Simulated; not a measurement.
# Ce2O6B2, r2SCAN: a self-consistent calculation at fixed positions

Program: an electronic-structure code (development build), plane waves with its own PAW datasets. The cell is strained, with displaced atoms. It was generated, and needn't be a real material.

## Input

Lengths are in Å, energies in eV and positions fractional. Keys for the starting density, mixing and convergence are left out.

```yaml
crystal:
  lattice:
    - [6.152569, -0.033478, -0.015434]
    - [-0.026876, 4.968641, 0.020868]
    - [-1.224277, 0.022857, 3.828429]
  atoms:
    - { symbol: Ce, position: [0.770126, 0.26895, 0.636647] }
    - { symbol: Ce, position: [0.240157, 0.752435, 0.360626] }
    - { symbol: O, position: [0.36687, 0.247704, 0.348476] }
    - { symbol: O, position: [0.600193, 0.742862, 0.681928] }
    - { symbol: B, position: [0.20871, 0.246273, 0.996211] }
    - { symbol: B, position: [0.782692, 0.735522, 0.969356] }
    - { symbol: O, position: [0.173164, 0.010773, 0.850018] }
    - { symbol: O, position: [0.817448, 0.531469, 0.162627] }
    - { symbol: O, position: [0.834362, 0.990604, 0.119117] }
    - { symbol: O, position: [0.177764, 0.510185, 0.826899] }
kpoints:
  mp_grid: { grid: [3, 4, 5], shift: [0.0, 0.5, 0.5] }
magnetization:
  spin_polarized: false
scf:
  occupations: { method: cold, width: 0.0822 }
  lower_state_search: standard
hamiltonian:
  pseudopotentials: { kind: paw }
  xc: r2scan
basis:
  ecutwfc: 500
```

## Result

- Free energy: -16917.3316 eV per cell, -1691.7332 eV per atom (its zero depends on the PAW datasets)
- Energy extrapolated to zero smearing: -16917.3261 eV per cell
- Valence electrons: 66
- k-points at the start of the run: 30
- Spin: not polarised

Electrons near each atom are the smooth valence density's integral over a sphere (radii in Å: Ce 1.40, O 0.95, B 1.15). The spheres may overlap, only waves up to 11 Å⁻¹ are summed, and the values aren't ionic charges.

| Atom | Electrons |
|---|---|
| Ce 1 | 9.32 |
| Ce 2 | 9.37 |
| O 3 | 5.85 |
| O 4 | 5.97 |
| B 5 | 5.20 |
| B 6 | 6.14 |
| O 7 | 6.00 |
| O 8 | 6.06 |
| O 9 | 5.91 |
| O 10 | 5.87 |

Long-wave Fourier components of the smooth valence density, as the integral over the cell of the density times exp(-iG·r), in electrons:

| h k l | d, Å | Re | Im |
|---|---|---|---|
| 1 0 0 | 5.855 | 4.68 | -0.97 |
| 0 1 0 | 4.968 | -1.04 | 1.43 |
| 0 0 1 | 3.825 | 1.68 | 1.58 |
| 1 -1 0 | 3.803 | -0.71 | -0.66 |
| 1 0 -1 | 3.777 | 10.0 | 2.04 |
| 1 1 0 | 3.774 | 2.04 | -1.97 |
| 0 1 1 | 3.043 | 1.89 | 1.02 |
| 1 -1 -1 | 3.026 | 14.5 | 1.26 |
| 0 1 -1 | 3.019 | 1.94 | 1.78 |
| 1 1 -1 | 2.988 | -10.8 | -0.15 |
| 2 0 0 | 2.928 | -20.2 | 0.73 |
| 1 0 1 | 2.829 | 9.05 | 1.27 |
| 2 0 -1 | 2.771 | -20.0 | -1.45 |
| 2 -1 0 | 2.531 | -6.37 | -0.40 |

This state isn't known to be the ground state. Spin polarisation was switched off, and a magnetic state may lie much lower.
